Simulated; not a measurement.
# OH2, r2SCAN: a self-consistent calculation at fixed positions

Program: an electronic-structure code (development build), plane waves with its own PAW datasets. The system is an isolated atom, molecule or cluster in a periodic box.

## Input

Lengths are in Å, energies in eV and positions fractional. Keys for the starting density, mixing and convergence are left out.

```yaml
crystal:
  lattice:
    - [11.695348, 0.0, 0.0]
    - [0.0, 12.453042, 0.0]
    - [0.0, 0.0, 11.809724]
  atoms:
    - { symbol: O, position: [0.48054409, 0.487516942, 0.530725319] }
    - { symbol: H, position: [0.473863993, 0.445032188, 0.469274681] }
    - { symbol: H, position: [0.526136007, 0.554967812, 0.52702989] }
kpoints:
  mp_grid: { grid: [1, 1, 1], shift: [0.0, 0.0, 0.0] }
magnetization:
  spin_polarized: false
scf:
  occupations: { method: fermi_dirac }
  lower_state_search: "off"
hamiltonian:
  pseudopotentials: { kind: paw }
  xc: r2scan
basis:
  ecutwfc: 500
```

## Result

- Free energy: -600.0911 eV per cell, -200.0304 eV per atom (its zero depends on the PAW datasets)
- Energy extrapolated to zero smearing: -600.0911 eV per cell
- Valence electrons: 8
- k-points at the start of the run: 1
- Spin: not polarised

Electrons near each atom are the smooth valence density's integral over a sphere (radii in Å: O 0.95, H 0.66). The spheres may overlap, only waves up to 11 Å⁻¹ are summed, and the values aren't ionic charges.

| Atom | Electrons |
|---|---|
| O 1 | 6.03 |
| H 2 | 1.23 |
| H 3 | 0.96 |

Long-wave Fourier components of the smooth valence density, as its integral over the cell times exp(-iG·r), in electrons:

| h k l | d, Å | Re | Im |
|---|---|---|---|
| 0 1 0 | 12.453 | -7.73 | -0.51 |
| 0 0 1 | 11.810 | -7.66 | 1.24 |
| 1 0 0 | 11.695 | -7.72 | -0.79 |
| 0 1 1 | 8.569 | 7.45 | -0.72 |
| 0 1 -1 | 8.569 | 7.36 | 1.69 |
| 1 1 0 | 8.525 | 7.36 | 1.27 |
| 1 -1 0 | 8.525 | 7.57 | 0.28 |
| 1 0 1 | 8.310 | 7.50 | -0.44 |
| 1 0 -1 | 8.310 | 7.27 | 1.95 |
| 1 1 1 | 6.912 | -7.21 | -0.06 |
| 1 1 -1 | 6.912 | -6.89 | -2.37 |
| 1 -1 1 | 6.912 | -7.32 | 0.90 |
| 1 -1 -1 | 6.912 | -7.17 | -1.44 |
| 0 2 0 | 6.226 | 7.00 | 0.95 |

This state isn't known to be the ground state.
